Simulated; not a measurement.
# Ge2Zr2S8Li4, LDA: a self-consistent calculation at fixed positions

Program: an electronic-structure code (development build), plane waves with its own PAW datasets. The cell is a known structure type with other elements put in, then strained and with its atoms displaced. It was generated, and needn't be a real material.

## Input

Lengths are in Å, energies in eV and positions fractional. Keys for the starting density, mixing and convergence are left out.

```yaml
crystal:
  lattice:
    - [6.234137, 0.007694, -0.029743]
    - [0.00808, 6.689305, -0.000495]
    - [-0.133467, -0.000713, 7.939794]
  atoms:
    - { symbol: Ge, position: [0.807353, 0.324762, 0.046316] }
    - { symbol: Ge, position: [0.289345, 0.674246, 0.534805] }
    - { symbol: Zr, position: [0.329087, 0.168859, 0.772859] }
    - { symbol: Zr, position: [0.790031, 0.820324, 0.273302] }
    - { symbol: S, position: [0.155659, 0.325122, 0.009099] }
    - { symbol: S, position: [0.693589, 0.696989, 0.514955] }
    - { symbol: S, position: [0.679182, 0.180507, 0.796026] }
    - { symbol: S, position: [0.181751, 0.82867, 0.283092] }
    - { symbol: S, position: [0.687586, 0.64604, 0.035635] }
    - { symbol: S, position: [0.201883, 0.344658, 0.540204] }
    - { symbol: S, position: [0.703189, 0.162291, 0.252908] }
    - { symbol: S, position: [0.173623, 0.850049, 0.763507] }
    - { symbol: Li, position: [0.310507, 0.163049, 0.297186] }
    - { symbol: Li, position: [0.807214, 0.811788, 0.774132] }
    - { symbol: Li, position: [0.300632, 0.685619, 0.003637] }
    - { symbol: Li, position: [0.797076, 0.33613, 0.486354] }
kpoints:
  mp_grid: { grid: [3, 3, 3], shift: [0.0, 0.5, 0.0] }
magnetization:
  spin_polarized: false
scf:
  occupations: { method: fermi_dirac, width: 0.0878 }
  lower_state_search: "off"
hamiltonian:
  pseudopotentials: { kind: paw }
  xc: lda
basis:
  ecutwfc: 420
```

## Result

- Free energy: -24362.8582 eV per cell, -1522.6786 eV per atom (its zero depends on the PAW datasets)
- Energy extrapolated to zero smearing: -24362.8247 eV per cell
- Valence electrons: 112
- k-points at the start of the run: 14
- Spin: not polarised

Electrons near each atom are the smooth valence density's integral over a sphere (radii in Å: Ge 1.40, Zr 1.40, S 1.32, Li 1.40). The spheres may overlap, only waves up to 11 Å⁻¹ are summed, and the values aren't ionic charges.

| Atom | Electrons |
|---|---|
| Ge 1 | 13.48 |
| Ge 2 | 13.07 |
| Zr 3 | 10.58 |
| Zr 4 | 10.58 |
| S 5 | 5.47 |
| S 6 | 5.57 |
| S 7 | 5.57 |
| S 8 | 5.42 |
| S 9 | 5.53 |
| S 10 | 5.52 |
| S 11 | 5.67 |
| S 12 | 5.53 |
| Li 13 | 2.80 |
| Li 14 | 2.93 |
| Li 15 | 2.82 |
| Li 16 | 2.78 |

Long-wave Fourier components of the smooth valence density, as its integral over the cell times exp(-iG·r), in electrons:

| h k l | d, Å | Re | Im |
|---|---|---|---|
| 0 0 1 | 7.939 | 0.21 | -0.86 |
| 0 1 0 | 6.689 | -2.01 | 0.41 |
| 1 0 0 | 6.233 | 0.47 | 1.14 |
| 0 1 -1 | 5.116 | -8.10 | -21.3 |
| 0 1 1 | 5.115 | 7.59 | -19.9 |
| 1 0 -1 | 4.955 | -14.4 | 24.2 |
| 1 0 1 | 4.852 | 24.5 | 11.3 |
| 1 1 0 | 4.566 | 4.12 | -0.98 |
| 1 -1 0 | 4.554 | -7.11 | -0.12 |
| 1 1 -1 | 3.985 | -1.30 | -8.32 |
| 1 -1 -1 | 3.978 | -8.91 | -6.82 |
| 0 0 2 | 3.970 | 4.79 | -4.39 |
| 1 1 1 | 3.931 | -1.70 | -12.3 |
| 1 -1 1 | 3.924 | 0.97 | -7.61 |

This state isn't known to be the ground state.
